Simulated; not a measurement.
# Al2Ag2, HSE06 with spin-orbit coupling: a self-consistent calculation at fixed positions

Program: an electronic-structure code (development build), plane waves with its own PAW datasets. The cell matches entry 1546733 of the Crystallography Open Database, at 0.979 times its volume per atom.

## Input

Lengths are in Å, energies in eV and positions fractional. Keys for the starting density, mixing and convergence are left out.

```yaml
crystal:
  lattice:
    - [2.954227, 0.0, 0.0]
    - [-1.477114, 2.558449, 0.0]
    - [-1.477114, 0.852816, 8.897423]
  atoms:
    - { symbol: Al, position: [0.37457, 0.62543, 0.12371] }
    - { symbol: Al, position: [0.62543, 0.37457, 0.87629] }
    - { symbol: Ag, position: [0.8782, 0.1218, 0.6346] }
    - { symbol: Ag, position: [0.1218, 0.8782, 0.3654] }
kpoints:
  mp_grid: { grid: [4, 4, 1], shift: [0, 0, 0] }
magnetization:
  noncollinear: true
  spin_orbit: true
scf:
  occupations: { method: fermi_dirac, width: 0.1227 }
hamiltonian:
  pseudopotentials: { kind: paw_fr }
  xc: hse06
basis:
  ecutwfc: 420
```

## Result

The hybrid ran on the mesh above. Its free energy and density were then corrected to a 7×7×2 mesh, by adding the change that a PBE run showed between the two meshes.

- Free energy: -16261.4720 eV per cell, -4065.3680 eV per atom (its zero depends on the PAW datasets)
- Valence electrons: 44
- k-points at the start of the run: 7
- Spin: spinor wavefunctions, with every site's spin moment under 0.01 μB

Electrons near each atom are the smooth valence density's integral over a sphere (radii in Å: Al 1.40, Ag 1.40). The spheres may overlap, only waves up to 11 Å⁻¹ are summed, and the values aren't ionic charges.

| Atom | Electrons |
|---|---|
| Al 1 | 2.10 |
| Al 2 | 2.10 |
| Ag 3 | 18.16 |
| Ag 4 | 18.16 |

Long-wave Fourier components of the smooth valence density, as its integral over the cell times exp(-iG·r), in electrons:

| h k l | d, Å | Re | Im |
|---|---|---|---|
| 0 0 1 | 8.897 | -20.4 | 0.00 |
| 0 0 2 | 4.449 | -3.69 | 0.00 |
| 0 0 3 | 2.966 | 20.1 | 0.00 |
| 0 1 0 | 2.547 | 15.7 | 0.00 |
| 1 0 0 | 2.547 | 15.7 | 0.00 |
| 1 -1 -1 | 2.547 | 15.7 | 0.00 |
| 0 1 1 | 2.513 | 0.90 | 0.00 |
| 1 -1 0 | 2.513 | 0.89 | 0.00 |
| 1 0 -1 | 2.513 | 0.90 | 0.00 |
| 0 1 -1 | 2.389 | -20.6 | 0.00 |
| 1 0 1 | 2.389 | -20.6 | 0.00 |
| 1 -1 -2 | 2.389 | -20.7 | 0.00 |
| 0 1 2 | 2.307 | -15.5 | 0.00 |
| 1 -1 1 | 2.307 | -15.5 | 0.00 |

This state isn't known to be the ground state.
